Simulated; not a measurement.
# ZnNiCu2, PBE: a self-consistent calculation at fixed positions

Program: an electronic-structure code (development build), plane waves with its own PAW datasets. The cell is strained, with displaced atoms. It was generated, and needn't be a real material.

## Input

Lengths are in Å, energies in eV and positions fractional. Keys for the starting density, mixing and convergence are left out.

```yaml
crystal:
  lattice:
    - [3.636095, -0.007491, 0.045687]
    - [-0.007491, 3.592775, -0.006972]
    - [0.045687, -0.006972, 3.704219]
  atoms:
    - { symbol: Zn, position: [0.493308, 0.493876, 0.991768] }
    - { symbol: Ni, position: [0.980959, 0.998008, 0.983344] }
    - { symbol: Cu, position: [0.022128, 0.50897, 0.484966] }
    - { symbol: Cu, position: [0.518265, 0.039221, 0.510497] }
kpoints:
  mp_grid: { grid: [5, 5, 5], shift: [0.5, 0.0, 0.0] }
magnetization:
  spin_polarized: false
scf:
  occupations: { method: fermi_dirac }
  lower_state_search: "off"
hamiltonian:
  pseudopotentials: { kind: paw }
  xc: pbe
basis:
  ecutwfc: 420
```

## Result

- Free energy: -22409.4586 eV per cell, -5602.3647 eV per atom (its zero depends on the PAW datasets)
- Energy extrapolated to zero smearing: -22409.4405 eV per cell
- Valence electrons: 68
- k-points at the start of the run: 63
- Spin: not polarised

Electrons near each atom are the smooth valence density's integral over a sphere (radii in Å: Zn 1.40, Ni 1.38, Cu 1.40). The spheres may overlap, only waves up to 11 Å⁻¹ are summed, and the values aren't ionic charges.

| Atom | Electrons |
|---|---|
| Zn 1 | 11.61 |
| Ni 2 | 17.73 |
| Cu 3 | 18.78 |
| Cu 4 | 18.79 |

Long-wave Fourier components of the smooth valence density, as the integral over the cell of the density times exp(-iG·r), in electrons:

| h k l | d, Å | Re | Im |
|---|---|---|---|
| 0 0 1 | 3.703 | -7.39 | 1.59 |
| 1 0 0 | 3.635 | 5.37 | 1.00 |
| 0 1 0 | 3.593 | 5.06 | -3.12 |
| 1 0 1 | 2.627 | 4.40 | 0.26 |
| 0 1 -1 | 2.583 | 4.86 | -0.66 |
| 0 1 1 | 2.574 | 5.43 | 5.44 |
| 1 0 -1 | 2.563 | 5.17 | 2.73 |
| 1 -1 0 | 2.561 | -6.61 | 0.71 |
| 1 1 0 | 2.550 | -5.70 | 9.61 |
| 1 -1 1 | 2.126 | 41.1 | 3.60 |
| 1 1 1 | 2.115 | 39.7 | -2.65 |
| 1 -1 -1 | 2.087 | 40.4 | -0.05 |
| 1 1 -1 | 2.086 | 39.8 | -6.27 |
| 0 0 2 | 1.852 | 36.5 | 3.25 |

This state isn't known to be the ground state. Spin polarisation was switched off, and a magnetic state may lie much lower.
